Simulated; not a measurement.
# As2Mn2O7, PBE: a self-consistent calculation at fixed positions

Program: an electronic-structure code (development build), plane waves with its own PAW datasets. The cell is strained, with displaced atoms. It was generated, and needn't be a real material.

## Input

Lengths are in Å, energies in eV and positions fractional. Keys for the starting density, mixing and convergence are left out.

```yaml
crystal:
  lattice:
    - [3.250994, 4.128258, 0.180276]
    - [3.40694, -4.248393, -0.029613]
    - [0.938934, -0.131072, -4.816043]
  atoms:
    - { symbol: As, position: [0.781927, 0.772078, 0.416268] }
    - { symbol: As, position: [0.219594, 0.226694, 0.577205] }
    - { symbol: Mn, position: [0.681322, 0.314921, 0.997745] }
    - { symbol: Mn, position: [0.294883, 0.698974, 0.997487] }
    - { symbol: O, position: [0.611502, 0.608958, 0.738408] }
    - { symbol: O, position: [0.404565, 0.395869, 0.277925] }
    - { symbol: O, position: [0.017559, 0.002626, 0.493121] }
    - { symbol: O, position: [0.599721, 0.923351, 0.253769] }
    - { symbol: O, position: [0.085314, 0.384302, 0.794174] }
    - { symbol: O, position: [0.381898, 0.069406, 0.770714] }
    - { symbol: O, position: [0.93753, 0.613348, 0.227265] }
kpoints:
  mp_grid: { grid: [4, 4, 4], shift: [0.5, 0.5, 0.5] }
magnetization:
  spin_polarized: false
scf:
  occupations: { method: fermi_dirac }
  lower_state_search: "off"
hamiltonian:
  pseudopotentials: { kind: paw }
  xc: pbe
basis:
  ecutwfc: 420
```

## Result

- Free energy: -21471.5740 eV per cell, -1951.9613 eV per atom (its zero depends on the PAW datasets)
- Energy extrapolated to zero smearing: -21471.3439 eV per cell
- Valence electrons: 102
- k-points at the start of the run: 32
- Spin: not polarised

Electrons near each atom are the smooth valence density's integral over a sphere (radii in Å: As 1.40, Mn 1.40, O 0.95). The spheres may overlap, only waves up to 11 Å⁻¹ are summed, and the values aren't ionic charges.

| Atom | Electrons |
|---|---|
| As 1 | 17.21 |
| As 2 | 17.66 |
| Mn 3 | 14.23 |
| Mn 4 | 14.22 |
| O 5 | 5.72 |
| O 6 | 5.75 |
| O 7 | 6.18 |
| O 8 | 5.89 |
| O 9 | 5.77 |
| O 10 | 5.88 |
| O 11 | 5.81 |

Long-wave Fourier components of the smooth valence density, as its integral over the cell times exp(-iG·r), in electrons:

| h k l | d, Å | Re | Im |
|---|---|---|---|
| 0 1 0 | 5.232 | -7.21 | 0.62 |
| 1 0 0 | 5.096 | -6.16 | -2.07 |
| 0 0 1 | 4.832 | 0.04 | -0.39 |
| 1 -1 0 | 4.183 | 12.4 | -3.04 |
| 0 1 1 | 3.883 | -0.77 | 0.06 |
| 1 0 1 | 3.696 | 0.88 | -0.73 |
| 1 0 -1 | 3.343 | -27.8 | -0.23 |
| 0 1 -1 | 3.290 | -29.4 | 0.23 |
| 1 1 0 | 3.281 | -9.06 | -0.22 |
| 1 -1 -1 | 3.243 | -39.9 | -1.61 |
| 1 -1 1 | 3.088 | -40.0 | -1.04 |
| 1 1 1 | 2.955 | 45.2 | 0.68 |
| 0 2 0 | 2.616 | -19.4 | 1.13 |
| 1 -2 0 | 2.592 | 13.6 | 2.77 |

This state isn't known to be the ground state.
